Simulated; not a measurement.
# LuSn3, r2SCAN: a self-consistent calculation at fixed positions

Program: an electronic-structure code (development build), plane waves with its own PAW datasets. The cell is a known structure type with other elements put in, then strained and with its atoms displaced. It was generated, and needn't be a real material.

## Input

Lengths are in Å, energies in eV and positions fractional. Keys for the starting density, mixing and convergence are left out.

```yaml
crystal:
  lattice:
    - [4.564037, 0.024904, 0.060465]
    - [0.024904, 4.44428, 0.007462]
    - [0.060465, 0.007462, 4.600001]
  atoms:
    - { symbol: Lu, position: [0.00867, 0.991323, 0.989512] }
    - { symbol: Sn, position: [0.969457, 0.50632, 0.461832] }
    - { symbol: Sn, position: [0.481705, 0.031929, 0.507797] }
    - { symbol: Sn, position: [0.54456, 0.508742, 0.000419] }
kpoints:
  mp_grid: { grid: [4, 4, 4], shift: [0.0, 0.5, 0.0] }
magnetization:
  spin_polarized: false
scf:
  occupations: { method: fermi_dirac, width: 0.0172 }
  lower_state_search: "off"
hamiltonian:
  pseudopotentials: { kind: paw }
  xc: r2scan
basis:
  ecutwfc: 500
```

## Result

- Free energy: -32860.2522 eV per cell, -8215.0631 eV per atom (its zero depends on the PAW datasets)
- Energy extrapolated to zero smearing: -32860.2509 eV per cell
- Valence electrons: 67
- k-points at the start of the run: 32
- Spin: not polarised

Electrons near each atom are the smooth valence density's integral over a sphere (radii in Å: Lu 1.40, Sn 1.40). The spheres may overlap, only waves up to 11 Å⁻¹ are summed, and the values aren't ionic charges.

| Atom | Electrons |
|---|---|
| Lu 1 | 22.89 |
| Sn 2 | 12.36 |
| Sn 3 | 12.32 |
| Sn 4 | 12.37 |

Long-wave Fourier components of the smooth valence density, as the integral over the cell of the density times exp(-iG·r), in electrons:

| h k l | d, Å | Re | Im |
|---|---|---|---|
| 0 0 1 | 4.599 | 10.3 | -0.69 |
| 1 0 0 | 4.563 | 10.2 | 2.64 |
| 0 1 0 | 4.444 | 9.69 | 0.03 |
| 1 0 1 | 3.283 | 10.3 | -0.44 |
| 1 1 0 | 3.201 | 8.75 | -3.37 |
| 0 1 1 | 3.201 | 9.08 | 6.47 |
| 1 0 -1 | 3.197 | 9.15 | 2.05 |
| 0 1 -1 | 3.191 | 8.85 | -0.80 |
| 1 -1 0 | 3.166 | 9.39 | -8.43 |
| 1 1 1 | 2.653 | 36.6 | 0.45 |
| 1 -1 1 | 2.628 | 36.1 | 2.86 |
| 1 1 -1 | 2.602 | 36.5 | -4.23 |
| 1 -1 -1 | 2.588 | 35.9 | -1.81 |
| 0 0 2 | 2.299 | 32.0 | 4.08 |

This state isn't known to be the ground state.
